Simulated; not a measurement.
# P6Lu6Ir4, PBE: a self-consistent calculation at fixed positions

Program: an electronic-structure code (development build), plane waves with its own PAW datasets. The cell is a slab in vacuum. It was generated, and needn't be a real material.

## Input

Lengths are in Å, energies in eV and positions fractional. Keys for the starting density, mixing and convergence are left out.

```yaml
crystal:
  lattice:
    - [14.43072, 0.0, 0.0]
    - [-0.665917, 5.685027, 0.0]
    - [0.0, 0.0, 11.761043]
  atoms:
    - { symbol: P, position: [0.681493, 0.91829, 0.282965] }
    - { symbol: P, position: [0.249901, 0.321029, 0.022893] }
    - { symbol: Lu, position: [0.857536, 0.981035, 0.172218] }
    - { symbol: Lu, position: [0.302567, 0.347252, 0.248083] }
    - { symbol: Lu, position: [0.059759, 0.326341, 0.160527] }
    - { symbol: Lu, position: [0.595878, 0.86042, 0.079236] }
    - { symbol: Ir, position: [0.867187, 0.427349, 0.080318] }
    - { symbol: Ir, position: [0.382935, 0.664968, 0.038974] }
    - { symbol: Ir, position: [0.032742, 0.827834, 0.248823] }
    - { symbol: Ir, position: [0.521398, 0.631457, 0.28926] }
    - { symbol: P, position: [0.879551, 0.512853, 0.289043] }
    - { symbol: P, position: [0.389341, 0.92205, 0.187478] }
    - { symbol: P, position: [0.027905, 0.837965, 0.05452] }
    - { symbol: P, position: [0.502633, 0.354938, 0.155357] }
    - { symbol: Lu, position: [0.686641, 0.443192, 0.201757] }
    - { symbol: Lu, position: [0.212925, 0.788281, 0.114145] }
kpoints:
  mp_grid: { grid: [2, 3, 1], shift: [0.5, 0.0, 0.0] }
magnetization:
  spin_polarized: false
scf:
  occupations: { method: fermi_dirac }
  lower_state_search: "off"
hamiltonian:
  pseudopotentials: { kind: paw }
  xc: pbe
basis:
  ecutwfc: 420
```

## Result

- Free energy: -140667.1443 eV per cell, -8791.6965 eV per atom (its zero depends on the PAW datasets)
- Energy extrapolated to zero smearing: -140666.8782 eV per cell
- Valence electrons: 248
- k-points at the start of the run: 3
- Spin: not polarised

Electrons near each atom are the smooth valence density's integral over a sphere (radii in Å: P 1.39, Lu 1.40, Ir 1.40). The spheres may overlap, only waves up to 11 Å⁻¹ are summed, and the values aren't ionic charges.

| Atom | Electrons |
|---|---|
| P 1 | 4.38 |
| P 2 | 4.28 |
| Lu 3 | 22.81 |
| Lu 4 | 22.72 |
| Lu 5 | 22.71 |
| Lu 6 | 22.76 |
| Ir 7 | 15.78 |
| Ir 8 | 15.87 |
| Ir 9 | 15.89 |
| Ir 10 | 15.86 |
| P 11 | 4.26 |
| P 12 | 4.52 |
| P 13 | 4.48 |
| P 14 | 4.58 |
| Lu 15 | 22.83 |
| Lu 16 | 22.87 |

Long-wave Fourier components of the smooth valence density, as its integral over the cell times exp(-iG·r), in electrons:

| h k l | d, Å | Re | Im |
|---|---|---|---|
| 1 0 0 | 14.333 | 2.57 | -1.38 |
| 0 0 1 | 11.761 | 109 | -180 |
| 1 0 1 | 9.092 | 8.99 | -12.0 |
| 1 0 -1 | 9.092 | 0.43 | 3.94 |
| 2 0 0 | 7.166 | -3.52 | -3.29 |
| 2 0 1 | 6.120 | -14.3 | 2.71 |
| 2 0 -1 | 6.120 | -0.34 | -2.91 |
| 0 0 2 | 5.880 | -58.6 | -111 |
| 0 1 0 | 5.685 | -24.8 | 26.0 |
| 1 -1 0 | 5.509 | 13.7 | 32.3 |
| 1 0 2 | 5.440 | -6.81 | -28.2 |
| 1 0 -2 | 5.440 | -16.8 | 13.1 |
| 0 1 1 | 5.118 | 6.44 | 41.0 |
| 0 1 -1 | 5.118 | -8.19 | 0.35 |

This state isn't known to be the ground state.
